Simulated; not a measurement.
# Be4As8Cd2, PBE: a self-consistent calculation at fixed positions

Program: an electronic-structure code (development build), plane waves with its own PAW datasets. The cell is a slab in vacuum. It was generated, and needn't be a real material.

## Input

Lengths are in Å, energies in eV and positions fractional. Keys for the starting density, mixing and convergence are left out.

```yaml
crystal:
  lattice:
    - [7.075586, 0.0, 0.0]
    - [3.63633, 6.07845, 0.0]
    - [0.0, 0.0, 21.70945509]
  atoms:
    - { symbol: Be, position: [0.656129, 0.661023, 0.39153447] }
    - { symbol: Be, position: [0.672205, 0.180156, 0.40700543] }
    - { symbol: Be, position: [0.201621, 0.649742, 0.39353809] }
    - { symbol: Be, position: [0.861002, 0.778651, 0.53336525] }
    - { symbol: As, position: [0.682203, 0.645033, 0.6067641] }
    - { symbol: As, position: [0.977873, 0.567053, 0.44495697] }
    - { symbol: As, position: [0.133708, 0.646035, 0.59945841] }
    - { symbol: As, position: [0.157004, 0.176354, 0.60846553] }
    - { symbol: As, position: [0.698923, 0.096177, 0.60101209] }
    - { symbol: As, position: [0.996097, 0.962935, 0.47623283] }
    - { symbol: As, position: [0.516748, 0.46664, 0.46688627] }
    - { symbol: As, position: [0.504632, 0.023509, 0.45620763] }
    - { symbol: Cd, position: [0.139375, 0.184305, 0.48927771] }
    - { symbol: Cd, position: [0.50819, 0.481049, 0.5668877] }
kpoints:
  mp_grid: { grid: [3, 3, 1], shift: [0.0, 0.5, 0.0] }
magnetization:
  spin_polarized: false
scf:
  occupations: { method: cold, width: 0.0146 }
  lower_state_search: "off"
hamiltonian:
  pseudopotentials: { kind: paw }
  xc: pbe
efield:
  axis: 3
  dipole_correction: true
basis:
  ecutwfc: 420
```

## Result

- Free energy: -55714.5989 eV per cell, -3979.6142 eV per atom (its zero depends on the PAW datasets)
- Energy extrapolated to zero smearing: -55714.5984 eV per cell
- Valence electrons: 168
- k-points at the start of the run: 5
- Spin: not polarised

Electrons near each atom are the smooth valence density's integral over a sphere (radii in Å: Be 1.31, As 1.40, Cd 1.40). The spheres may overlap, only waves up to 11 Å⁻¹ are summed, and the values aren't ionic charges.

| Atom | Electrons |
|---|---|
| Be 1 | 1.35 |
| Be 2 | 1.72 |
| Be 3 | 1.46 |
| Be 4 | 2.08 |
| As 5 | 13.93 |
| As 6 | 14.13 |
| As 7 | 13.93 |
| As 8 | 13.60 |
| As 9 | 13.76 |
| As 10 | 14.10 |
| As 11 | 14.30 |
| As 12 | 14.04 |
| Cd 13 | 19.20 |
| Cd 14 | 19.49 |

Long-wave Fourier components of the smooth valence density, as its integral over the cell times exp(-iG·r), in electrons:

| h k l | d, Å | Re | Im |
|---|---|---|---|
| 0 0 1 | 21.709 | -149 | 25.5 |
| 0 0 2 | 10.855 | 101 | -36.2 |
| 0 0 3 | 7.237 | -42.7 | 25.1 |
| 1 1 0 | 6.158 | 3.40 | 0.78 |
| 0 1 0 | 6.078 | -9.68 | -10.6 |
| 1 0 0 | 6.072 | 0.05 | -2.92 |
| 1 1 1 | 5.924 | -3.42 | 5.52 |
| 1 1 -1 | 5.924 | -4.93 | -6.15 |
| 0 1 1 | 5.853 | 8.24 | 5.70 |
| 0 1 -1 | 5.853 | 7.10 | 16.2 |
| 1 0 1 | 5.848 | -2.40 | 0.67 |
| 1 0 -1 | 5.848 | 1.87 | 7.39 |
| 0 0 4 | 5.427 | -4.16 | 3.92 |
| 1 1 2 | 5.356 | 5.24 | -13.2 |

This state isn't known to be the ground state.
